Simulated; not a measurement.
# ScSi2, BLYP: a self-consistent calculation at fixed positions

Program: an electronic-structure code (development build), plane waves with its own PAW datasets. The cell is strained, with displaced atoms. It was generated, and needn't be a real material.

## Input

Lengths are in Å, energies in eV and positions fractional. Keys for the starting density, mixing and convergence are left out.

```yaml
crystal:
  lattice:
    - [1.789123, 3.140956, -0.020896]
    - [-1.751159, 3.119038, -0.076035]
    - [0.058303, -0.059174, 3.882068]
  atoms:
    - { symbol: Sc, position: [0.019197, 0.03458, 0.982799] }
    - { symbol: Si, position: [0.337668, 0.296486, 0.534395] }
    - { symbol: Si, position: [0.726317, 0.621824, 0.512137] }
kpoints:
  mp_grid: { grid: [6, 6, 5], shift: [0.0, 0.5, 0.0] }
magnetization:
  spin_polarized: false
scf:
  occupations: { method: fermi_dirac }
  lower_state_search: "off"
hamiltonian:
  pseudopotentials: { kind: paw }
  xc: blyp
basis:
  ecutwfc: 420
```

## Result

- Free energy: -3418.7798 eV per cell, -1139.5933 eV per atom (its zero depends on the PAW datasets)
- Energy extrapolated to zero smearing: -3418.7488 eV per cell
- Valence electrons: 19
- k-points at the start of the run: 90
- Spin: not polarised

Electrons near each atom are the smooth valence density's integral over a sphere (radii in Å: Sc 1.40, Si 1.40). The spheres may overlap, only waves up to 11 Å⁻¹ are summed, and the values aren't ionic charges.

| Atom | Electrons |
|---|---|
| Sc 1 | 9.89 |
| Si 2 | 4.54 |
| Si 3 | 4.53 |

Long-wave Fourier components of the smooth valence density, as its integral over the cell times exp(-iG·r), in electrons:

| h k l | d, Å | Re | Im |
|---|---|---|---|
| 0 0 1 | 3.879 | 3.79 | 1.44 |
| 1 1 0 | 3.129 | 4.56 | -2.34 |
| 1 0 0 | 3.098 | 5.71 | -0.62 |
| 0 1 0 | 3.063 | 5.08 | -1.79 |
| 1 1 -1 | 2.473 | 5.64 | -2.13 |
| 0 1 -1 | 2.455 | 5.48 | -1.49 |
| 1 0 1 | 2.434 | 5.59 | -0.19 |
| 1 0 -1 | 2.407 | 5.23 | -1.19 |
| 1 1 1 | 2.399 | 5.62 | -1.21 |
| 0 1 1 | 2.357 | 5.53 | -0.47 |
| 0 0 2 | 1.940 | 3.85 | 0.77 |
| 2 1 0 | 1.807 | 2.91 | -1.51 |
| 1 2 0 | 1.787 | 2.69 | -1.86 |
| 1 -1 0 | 1.769 | 3.06 | 0.47 |

This state isn't known to be the ground state.
